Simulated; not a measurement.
# Ca8Ge8Ni8H8, r2SCAN: a self-consistent calculation at fixed positions

Program: an electronic-structure code (development build), plane waves with its own PAW datasets. The cell is a crystal's, with a point defect. It was generated, and needn't be a real material.

## Input

Lengths are in Å, energies in eV and positions fractional. Keys for the starting density, mixing and convergence are left out.

```yaml
crystal:
  lattice:
    - [8.142592, -0.059014, 0.009889]
    - [-0.059014, 8.158037, -0.023885]
    - [0.009593, -0.023171, 7.852559]
  atoms:
    - { symbol: Ca, position: [0.133471, 0.140198, 0.146476] }
    - { symbol: Ge, position: [0.113438, 0.623171, 0.153392] }
    - { symbol: Ca, position: [0.598276, 0.106543, 0.164788] }
    - { symbol: Ca, position: [0.631403, 0.619998, 0.148547] }
    - { symbol: Ca, position: [0.371346, 0.376855, 0.835263] }
    - { symbol: Ca, position: [0.397269, 0.874713, 0.83723] }
    - { symbol: Ca, position: [0.888419, 0.376674, 0.833459] }
    - { symbol: Ca, position: [0.891438, 0.885061, 0.830069] }
    - { symbol: Ni, position: [0.380609, 0.129198, 0.51304] }
    - { symbol: Ni, position: [0.356923, 0.620355, 0.505013] }
    - { symbol: Ni, position: [0.858699, 0.124449, 0.52478] }
    - { symbol: Ni, position: [0.875933, 0.608839, 0.490883] }
    - { symbol: Ni, position: [0.117544, 0.371325, 0.502421] }
    - { symbol: Ni, position: [0.124436, 0.863738, 0.508007] }
    - { symbol: Ni, position: [0.610915, 0.382159, 0.496116] }
    - { symbol: Ni, position: [0.629125, 0.891887, 0.513791] }
    - { symbol: Ge, position: [0.096001, 0.120832, 0.659897] }
    - { symbol: Ge, position: [0.13294, 0.633184, 0.666301] }
    - { symbol: Ge, position: [0.617276, 0.128848, 0.650586] }
    - { symbol: Ge, position: [0.610628, 0.620559, 0.658257] }
    - { symbol: Ge, position: [0.377634, 0.371163, 0.36094] }
    - { symbol: Ge, position: [0.381814, 0.878449, 0.319249] }
    - { symbol: Ge, position: [0.885924, 0.405042, 0.344919] }
    - { symbol: Ca, position: [0.878372, 0.882352, 0.358257] }
    - { symbol: H, position: [0.379877, 0.143365, 0.998287] }
    - { symbol: H, position: [0.370598, 0.637423, 0.995817] }
    - { symbol: H, position: [0.857683, 0.122655, 0.986292] }
    - { symbol: H, position: [0.867206, 0.633448, 0.009694] }
    - { symbol: H, position: [0.110089, 0.370155, 0.01357] }
    - { symbol: H, position: [0.115773, 0.864462, 0.998498] }
    - { symbol: H, position: [0.643766, 0.389609, 0.004602] }
    - { symbol: H, position: [0.623274, 0.895625, 0.010226] }
kpoints:
  mp_grid: { grid: [3, 3, 3], shift: [0.0, 0.5, 0.5] }
magnetization:
  spin_polarized: false
scf:
  occupations: { method: gaussian, width: 0.0855 }
  lower_state_search: "off"
hamiltonian:
  pseudopotentials: { kind: paw }
  xc: r2scan
basis:
  ecutwfc: 500
```

## Result

- Free energy: -95894.5068 eV per cell, -2996.7033 eV per atom (its zero depends on the PAW datasets)
- Energy extrapolated to zero smearing: -95894.4872 eV per cell
- Valence electrons: 344
- k-points at the start of the run: 14
- Spin: not polarised

Electrons near each atom are the smooth valence density's integral over a sphere (radii in Å: Ca 1.40, Ge 1.40, Ni 1.38, H 0.66). The spheres may overlap, only waves up to 11 Å⁻¹ are summed, and the values aren't ionic charges.

| Atom | Electrons |
|---|---|
| Ca 1 | 8.40 |
| Ge 2 | 12.35 |
| Ca 3 | 8.46 |
| Ca 4 | 8.43 |
| Ca 5 | 8.40 |
| Ca 6 | 8.39 |
| Ca 7 | 8.40 |
| Ca 8 | 8.44 |
| Ni 9 | 17.76 |
| Ni 10 | 17.79 |
| Ni 11 | 17.95 |
| Ni 12 | 17.98 |
| Ni 13 | 17.74 |
| Ni 14 | 17.76 |
| Ni 15 | 17.84 |
| Ni 16 | 17.84 |
| Ge 17 | 13.19 |
| Ge 18 | 13.23 |
| Ge 19 | 13.43 |
| Ge 20 | 13.05 |
| Ge 21 | 13.27 |
| Ge 22 | 12.93 |
| Ge 23 | 13.38 |
| Ca 24 | 8.97 |
| H 25 | 0.67 |
| H 26 | 0.62 |
| H 27 | 0.63 |
| H 28 | 0.64 |
| H 29 | 0.65 |
| H 30 | 0.62 |
| H 31 | 0.64 |
| H 32 | 0.67 |

Long-wave Fourier components of the smooth valence density, as the integral over the cell of the density times exp(-iG·r), in electrons:

| h k l | d, Å | Re | Im |
|---|---|---|---|
| 0 1 0 | 8.157 | -8.22 | -1.17 |
| 1 0 0 | 8.142 | -0.26 | -6.68 |
| 0 0 1 | 7.852 | -144 | 8.30 |
| 1 -1 0 | 5.805 | -14.3 | 0.62 |
| 1 1 0 | 5.721 | -3.77 | 7.00 |
| 0 1 -1 | 5.674 | 0.04 | -2.99 |
| 1 0 1 | 5.659 | -1.38 | -0.55 |
| 1 0 -1 | 5.645 | 8.75 | -4.00 |
| 0 1 1 | 5.641 | 5.23 | 16.5 |
| 1 -1 1 | 4.681 | -6.19 | 9.59 |
| 1 -1 -1 | 4.655 | 11.6 | -9.29 |
| 1 1 -1 | 4.630 | -0.77 | -17.8 |
| 1 1 1 | 4.619 | -5.73 | 5.39 |
| 0 2 0 | 4.079 | 11.2 | -9.15 |

This state isn't known to be the ground state. Spin polarisation was switched off, and a magnetic state may lie much lower.
